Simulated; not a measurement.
# Ni4Si2O8, PBE +U: a self-consistent calculation at fixed positions

Program: an electronic-structure code (development build), plane waves with its own PAW datasets. The cell matches entry 9005817 of the Crystallography Open Database, at 1.032 times its volume per atom.

## Input

Lengths are in Å, energies in eV and positions fractional. Keys for the starting density, mixing and convergence are left out.

```yaml
crystal:
  lattice:
    - [0.0, 4.06469558, 4.06469558]
    - [4.06469558, 0.0, 4.06469558]
    - [4.06469558, 4.06469558, 0.0]
  atoms:
    - { symbol: Ni, position: [0.625, 0.625, 0.625] }
    - { symbol: Ni, position: [0.125, 0.625, 0.625] }
    - { symbol: Ni, position: [0.625, 0.625, 0.125] }
    - { symbol: Ni, position: [0.625, 0.125, 0.625] }
    - { symbol: Si, position: [0.0, 0.0, 0.0] }
    - { symbol: Si, position: [0.25, 0.25, 0.25] }
    - { symbol: O, position: [0.3689, 0.3689, 0.3689] }
    - { symbol: O, position: [0.3567, 0.8811, 0.8811] }
    - { symbol: O, position: [0.3689, 0.3689, 0.8933] }
    - { symbol: O, position: [0.8811, 0.3567, 0.8811] }
    - { symbol: O, position: [0.8933, 0.3689, 0.3689] }
    - { symbol: O, position: [0.8811, 0.8811, 0.8811] }
    - { symbol: O, position: [0.3689, 0.8933, 0.3689] }
    - { symbol: O, position: [0.8811, 0.8811, 0.3567] }
kpoints:
  mp_grid: { grid: [4, 4, 4], shift: [0.0, 0.0, 0.0] }
magnetization:
  spin_polarized: true
scf:
  occupations: { method: gaussian, width: 0.1121 }
hamiltonian:
  pseudopotentials: { kind: paw }
  xc: pbe
  hubbard:
    projectors: all-electron-ortho-atomic
    sites: [{ species: Ni, l: d, u: 2.65, j: 0.5 }]
basis:
  ecutwfc: 420
```

## Result

- Free energy: -29170.2769 eV per cell, -2083.5912 eV per atom (its zero depends on the PAW datasets)
- Energy extrapolated to zero smearing: -29170.2769 eV per cell
- Valence electrons: 128
- k-points at the start of the run: 8
- Spin: collinear
- Total spin moment of the cell: about 8.0 μB

Electrons near each atom are the smooth valence density's integral over a sphere (radii in Å: Ni 1.38, Si 1.40, O 0.95). The spheres may overlap, only waves up to 11 Å⁻¹ are summed, and the values aren't ionic charges. The spin moments are the program's own, from other spheres that don't overlap.

| Atom | Electrons | Spin moment, μB |
|---|---|---|
| Ni 1 | 17.53 | 1.64 |
| Ni 2 | 17.53 | 1.64 |
| Ni 3 | 17.53 | 1.64 |
| Ni 4 | 17.53 | 1.64 |
| Si 5 | 6.40 | 0.01 |
| Si 6 | 6.40 | 0.01 |
| O 7 | 5.84 | 0.13 |
| O 8 | 5.84 | 0.13 |
| O 9 | 5.84 | 0.13 |
| O 10 | 5.84 | 0.13 |
| O 11 | 5.84 | 0.13 |
| O 12 | 5.84 | 0.13 |
| O 13 | 5.84 | 0.13 |
| O 14 | 5.84 | 0.13 |

Long-wave Fourier components of the smooth valence density, as its integral over the cell times exp(-iG·r), in electrons:

| h k l | d, Å | Re | Im |
|---|---|---|---|
| 0 0 1 | 4.694 | -18.3 | 18.3 |
| 0 1 0 | 4.694 | -18.3 | 18.3 |
| 1 0 0 | 4.694 | -18.3 | 18.3 |
| 1 1 1 | 4.694 | -18.3 | -18.3 |
| 0 1 -1 | 2.874 | 1.70 | 0.00 |
| 1 0 -1 | 2.874 | 1.70 | 0.00 |
| 1 1 2 | 2.874 | 1.70 | 0.00 |
| 1 2 1 | 2.874 | 1.70 | 0.00 |
| 1 -1 0 | 2.874 | 1.70 | 0.00 |
| 2 1 1 | 2.874 | 1.70 | 0.00 |
| 0 1 2 | 2.451 | 18.0 | 18.0 |
| 0 2 1 | 2.451 | 18.0 | 18.0 |
| 1 0 2 | 2.451 | 18.0 | 18.0 |
| 1 1 -1 | 2.451 | 18.0 | -18.0 |

This state isn't known to be the ground state.
